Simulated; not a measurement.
# SiF, a composed functional: a self-consistent calculation at fixed positions

Program: an electronic-structure code (development build), plane waves with its own PAW datasets. The system is an isolated atom, molecule or cluster in a periodic box.

## Input

Lengths are in Å, energies in eV and positions fractional. Keys for the starting density, mixing and convergence are left out.

```yaml
crystal:
  lattice:
    - [10.682902, 0.0, 0.0]
    - [0.0, 10.682902, 0.0]
    - [0.0, 0.0, 10.682902]
  atoms:
    - { symbol: Si, position: [0.5, 0.5, 0.428042447], spin: 1.0 }
    - { symbol: F, position: [0.5, 0.5, 0.571957553], spin: 1.0 }
kpoints:
  mp_grid: { grid: [1, 1, 1], shift: [0.0, 0.0, 0.0] }
magnetization:
  spin_polarized: true
scf:
  occupations: { method: fermi_dirac }
hamiltonian:
  pseudopotentials: { kind: paw }
  xc:
    exchange: { pbe: { weight: 1.0, kappa: 1.07, mu: 0.2236 } }
    correlation: pbe
basis:
  ecutwfc: 420
total_charge: 1
```

## Result

- Free energy: -1440.5640 eV per cell, -720.2820 eV per atom (its zero depends on the PAW datasets)
- Energy extrapolated to zero smearing: -1440.5640 eV per cell
- Valence electrons: 10
- k-points at the start of the run: 1
- Spin: collinear, with every site's spin moment under 0.01 μB

Electrons near each atom are the smooth valence density's integral over a sphere (radii in Å: Si 1.40, F 0.96). The spheres may overlap, only waves up to 11 Å⁻¹ are summed, and the values aren't ionic charges.

| Atom | Electrons |
|---|---|
| Si 1 | 4.02 |
| F 2 | 6.75 |

Long-wave Fourier components of the smooth valence density, as its integral over the cell times exp(-iG·r), in electrons:

| h k l | d, Å | Re | Im |
|---|---|---|---|
| 0 0 1 | 10.683 | -8.60 | 1.84 |
| 0 1 0 | 10.683 | -9.62 | 0.00 |
| 1 0 0 | 10.683 | -9.62 | 0.00 |
| 0 1 1 | 7.554 | 8.28 | -1.86 |
| 0 1 -1 | 7.554 | 8.28 | 1.86 |
| 1 0 1 | 7.554 | 8.28 | -1.86 |
| 1 0 -1 | 7.554 | 8.28 | 1.86 |
| 1 1 0 | 7.554 | 9.26 | 0.00 |
| 1 -1 0 | 7.554 | 9.26 | 0.00 |
| 1 1 1 | 6.168 | -7.98 | 1.88 |
| 1 1 -1 | 6.168 | -7.98 | -1.88 |
| 1 -1 1 | 6.168 | -7.98 | 1.88 |
| 1 -1 -1 | 6.168 | -7.98 | -1.88 |
| 0 0 2 | 5.341 | 5.18 | -3.52 |

This state isn't known to be the ground state.
